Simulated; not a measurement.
# Ga24Ba6, a composed functional: a self-consistent calculation at fixed positions

Program: an electronic-structure code (development build), plane waves with its own PAW datasets. The cell is a slab in vacuum. It was generated, and needn't be a real material.

## Input

Lengths are in Å, energies in eV and positions fractional. Keys for the starting density, mixing and convergence are left out.

```yaml
crystal:
  lattice:
    - [8.802283, 0.0, 0.0]
    - [-1.056524, -4.163686, 0.0]
    - [0.0, 0.0, 32.68729878]
  atoms:
    - { symbol: Ga, position: [0.206326, 0.139789, 0.30372267] }
    - { symbol: Ga, position: [0.791444, 0.900415, 0.38325261] }
    - { symbol: Ga, position: [0.37512, 0.673857, 0.47975308] }
    - { symbol: Ga, position: [0.939388, 0.518308, 0.56453133] }
    - { symbol: Ga, position: [0.534387, 0.264764, 0.65332697] }
    - { symbol: Ga, position: [0.112513, 0.059835, 0.73996016] }
    - { symbol: Ga, position: [0.409752, 0.676232, 0.26003984] }
    - { symbol: Ga, position: [0.987856, 0.557117, 0.34146236] }
    - { symbol: Ga, position: [0.589818, 0.332728, 0.43679285] }
    - { symbol: Ga, position: [0.16976, 0.100592, 0.51782718] }
    - { symbol: Ga, position: [0.735596, 0.901457, 0.6065995] }
    - { symbol: Ga, position: [0.346868, 0.725037, 0.69944748] }
    - { symbol: Ga, position: [0.09868, 0.591346, 0.27109234] }
    - { symbol: Ga, position: [0.654857, 0.372396, 0.35732299] }
    - { symbol: Ga, position: [0.266988, 0.183332, 0.44317978] }
    - { symbol: Ga, position: [0.873713, 0.957885, 0.52845472] }
    - { symbol: Ga, position: [0.429209, 0.72739, 0.62396361] }
    - { symbol: Ga, position: [0.026018, 0.566807, 0.70014678] }
    - { symbol: Ga, position: [0.474983, 0.236593, 0.29461387] }
    - { symbol: Ga, position: [0.089287, 0.132694, 0.37664514] }
    - { symbol: Ga, position: [0.705245, 0.850573, 0.46256289] }
    - { symbol: Ga, position: [0.28051, 0.632299, 0.54698343] }
    - { symbol: Ga, position: [0.816445, 0.455316, 0.64121028] }
    - { symbol: Ga, position: [0.412811, 0.261715, 0.72836705] }
    - { symbol: Ba, position: [0.796816, 0.87762, 0.28039032] }
    - { symbol: Ba, position: [0.376415, 0.717633, 0.36704772] }
    - { symbol: Ba, position: [0.93329, 0.509387, 0.45840117] }
    - { symbol: Ba, position: [0.560878, 0.312619, 0.54956007] }
    - { symbol: Ba, position: [0.151252, 0.117367, 0.62974627] }
    - { symbol: Ba, position: [0.733871, 0.944246, 0.71528659] }
kpoints:
  mp_grid: { grid: [2, 4, 1], shift: [0.0, 0.0, 0.0] }
magnetization:
  spin_polarized: false
scf:
  occupations: { method: fermi_dirac }
  lower_state_search: "off"
hamiltonian:
  pseudopotentials: { kind: paw }
  xc:
    exchange: { pbe: { weight: 1.0, kappa: 0.81, mu: 0.2238 } }
    correlation: lyp
efield:
  axis: 3
  dipole_correction: true
basis:
  ecutwfc: 420
```

## Result

- Free energy: -126541.5427 eV per cell, -4218.0514 eV per atom (its zero depends on the PAW datasets)
- Energy extrapolated to zero smearing: -126541.3422 eV per cell
- Valence electrons: 372
- k-points at the start of the run: 6
- Spin: not polarised

Electrons near each atom are the smooth valence density's integral over a sphere (radii in Å: Ga 1.40, Ba 1.40). The spheres may overlap, only waves up to 11 Å⁻¹ are summed, and the values aren't ionic charges.

| Atom | Electrons |
|---|---|
| Ga 1 | 12.28 |
| Ga 2 | 12.15 |
| Ga 3 | 12.14 |
| Ga 4 | 12.11 |
| Ga 5 | 12.27 |
| Ga 6 | 11.93 |
| Ga 7 | 11.99 |
| Ga 8 | 12.15 |
| Ga 9 | 12.16 |
| Ga 10 | 12.22 |
| Ga 11 | 12.16 |
| Ga 12 | 12.20 |
| Ga 13 | 12.12 |
| Ga 14 | 12.19 |
| Ga 15 | 12.14 |
| Ga 16 | 12.28 |
| Ga 17 | 12.24 |
| Ga 18 | 12.10 |
| Ga 19 | 12.32 |
| Ga 20 | 12.25 |
| Ga 21 | 12.31 |
| Ga 22 | 12.24 |
| Ga 23 | 12.29 |
| Ga 24 | 12.15 |
| Ba 25 | 7.41 |
| Ba 26 | 7.48 |
| Ba 27 | 7.54 |
| Ba 28 | 7.48 |
| Ba 29 | 7.44 |
| Ba 30 | 7.42 |

Long-wave Fourier components of the smooth valence density, as the integral over the cell of the density times exp(-iG·r), in electrons:

| h k l | d, Å | Re | Im |
|---|---|---|---|
| 0 0 1 | 32.687 | -226 | -2.24 |
| 0 0 2 | 16.344 | -18.6 | 1.03 |
| 0 0 3 | 10.896 | 78.1 | 1.32 |
| 1 0 0 | 8.532 | -5.37 | -18.7 |
| 1 0 1 | 8.255 | -0.30 | -6.79 |
| 1 0 -1 | 8.255 | 3.76 | -0.42 |
| 0 0 4 | 8.172 | 18.5 | -1.23 |
| 1 0 2 | 7.563 | 6.37 | 33.6 |
| 1 0 -2 | 7.563 | 1.61 | 18.4 |
| 1 0 3 | 6.718 | -3.66 | 4.52 |
| 1 0 -3 | 6.718 | -5.13 | 3.18 |
| 0 0 5 | 6.537 | -55.3 | -0.40 |
| 1 0 4 | 5.902 | -4.65 | -74.9 |
| 1 0 -4 | 5.902 | 6.82 | -23.7 |

This state isn't known to be the ground state.
